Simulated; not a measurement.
# Zn2Ce2, PBE: a self-consistent calculation at fixed positions

Program: an electronic-structure code (development build), plane waves with its own PAW datasets. The cell matches entry 1524573 of the Crystallography Open Database, at 1.026 times its volume per atom.

## Input

Lengths are in Å, energies in eV and positions fractional. Keys for the starting density, mixing and convergence are left out.

```yaml
crystal:
  lattice:
    - [3.72830213, 0.0, 0.0]
    - [0.0, 7.45660426, 0.0]
    - [0.0, 0.0, 3.72830213]
  atoms:
    - { symbol: Zn, position: [0.5, 0.25, 0.5], spin: 0.0 }
    - { symbol: Zn, position: [0.5, 0.75, 0.5], spin: 0.0 }
    - { symbol: Ce, position: [0.0, 0.0, 0.0], spin: 1.0 }
    - { symbol: Ce, position: [0.0, 0.5, 0.0], spin: -1.0 }
kpoints:
  mp_grid: { grid: [5, 3, 5], shift: [0.0, 0.0, 0.0] }
magnetization:
  spin_polarized: true
scf:
  occupations: { method: fermi_dirac }
hamiltonian:
  pseudopotentials: { kind: paw }
  xc: pbe
basis:
  ecutwfc: 420
```

## Result

- Free energy: -19790.1397 eV per cell, -4947.5349 eV per atom (its zero depends on the PAW datasets)
- Energy extrapolated to zero smearing: -19789.9025 eV per cell
- Valence electrons: 48
- k-points at the start of the run: 12
- Spin: collinear
- Total spin moment of the cell: about 0.0 μB

Electrons near each atom are the smooth valence density's integral over a sphere (radii in Å: Zn 1.40, Ce 1.40). The spheres may overlap, only waves up to 11 Å⁻¹ are summed, and the values aren't ionic charges. The spin moments are the program's own, from other spheres that don't overlap.

| Atom | Electrons | Spin moment, μB |
|---|---|---|
| Zn 1 | 11.20 | 0.00 |
| Zn 2 | 11.20 | 0.00 |
| Ce 3 | 9.34 | 0.83 |
| Ce 4 | 9.34 | -0.83 |

Long-wave Fourier components of the smooth valence density, as its integral over the cell times exp(-iG·r), in electrons:

| h k l | d, Å | Re | Im |
|---|---|---|---|
| 0 0 1 | 3.728 | -6.45 | 0.00 |
| 0 2 0 | 3.728 | -6.44 | 0.00 |
| 1 0 0 | 3.728 | -6.45 | 0.00 |
| 0 2 1 | 2.636 | 22.7 | 0.00 |
| 0 2 -1 | 2.636 | 22.7 | 0.00 |
| 1 0 1 | 2.636 | 22.7 | 0.00 |
| 1 0 -1 | 2.636 | 22.7 | 0.00 |
| 1 2 0 | 2.636 | 22.7 | 0.00 |
| 1 -2 0 | 2.636 | 22.7 | 0.00 |
| 1 2 1 | 2.152 | -9.10 | 0.00 |
| 1 2 -1 | 2.152 | -9.10 | 0.00 |
| 1 -2 1 | 2.152 | -9.10 | 0.00 |
| 1 -2 -1 | 2.152 | -9.10 | 0.00 |
| 0 0 2 | 1.864 | 14.2 | 0.00 |

This state isn't known to be the ground state. An open f shell has many self-consistent states, and a run often ends in a higher one.
